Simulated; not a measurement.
# Ca3Bi2, r2SCAN: a self-consistent calculation at fixed positions

Program: an electronic-structure code (development build), plane waves with its own PAW datasets. The cell is a crystal's, with a point defect. It was generated, and needn't be a real material.

## Input

Lengths are in Å, energies in eV and positions fractional. Keys for the starting density, mixing and convergence are left out.

```yaml
crystal:
  lattice:
    - [0.003423, 4.74537, -0.009264]
    - [4.736583, 0.003423, 0.003157]
    - [2.364472, 2.390629, -8.352741]
  atoms:
    - { symbol: Ca, position: [0.00861, 0.503203, 0.999378] }
    - { symbol: Ca, position: [0.337941, 0.358908, 0.317698] }
    - { symbol: Ca, position: [0.658408, 0.671177, 0.656581] }
    - { symbol: Bi, position: [0.186181, 0.135442, 0.714521] }
    - { symbol: Bi, position: [0.817882, 0.818577, 0.302372] }
kpoints:
  mp_grid: { grid: [4, 4, 2], shift: [0.5, 0.5, 0.5] }
magnetization:
  spin_polarized: false
scf:
  occupations: { method: fermi_dirac, width: 0.1445 }
  lower_state_search: "off"
hamiltonian:
  pseudopotentials: { kind: paw }
  xc: r2scan
basis:
  ecutwfc: 500
```

## Result

- Free energy: -30290.9014 eV per cell, -6058.1803 eV per atom (its zero depends on the PAW datasets)
- Energy extrapolated to zero smearing: -30290.8450 eV per cell
- Valence electrons: 60
- k-points at the start of the run: 16
- Spin: not polarised

Electrons near each atom are the smooth valence density's integral over a sphere (radii in Å: Ca 1.40, Bi 1.40). The spheres may overlap, only waves up to 11 Å⁻¹ are summed, and the values aren't ionic charges.

| Atom | Electrons |
|---|---|
| Ca 1 | 8.33 |
| Ca 2 | 8.36 |
| Ca 3 | 8.39 |
| Bi 4 | 12.98 |
| Bi 5 | 13.03 |

Long-wave Fourier components of the smooth valence density, as its integral over the cell times exp(-iG·r), in electrons:

| h k l | d, Å | Re | Im |
|---|---|---|---|
| 0 0 1 | 8.350 | -7.28 | -0.25 |
| 1 0 1 | 4.569 | 17.8 | -2.19 |
| 1 0 0 | 4.560 | 8.61 | -0.58 |
| 0 1 0 | 4.558 | -3.04 | 2.73 |
| 0 1 1 | 4.555 | 1.06 | 1.58 |
| 0 0 2 | 4.175 | -18.5 | 0.82 |
| 1 0 2 | 3.618 | 3.45 | 3.76 |
| 0 1 -1 | 3.610 | -11.5 | -5.63 |
| 0 1 2 | 3.605 | -10.6 | 0.26 |
| 1 0 -1 | 3.604 | 0.26 | -1.98 |
| 1 1 1 | 3.355 | 22.7 | 1.74 |
| 1 -1 0 | 3.350 | 23.1 | -1.25 |
| 1 1 2 | 3.115 | -11.8 | -0.09 |
| 1 -1 1 | 3.113 | -13.0 | -0.40 |

This state isn't known to be the ground state.
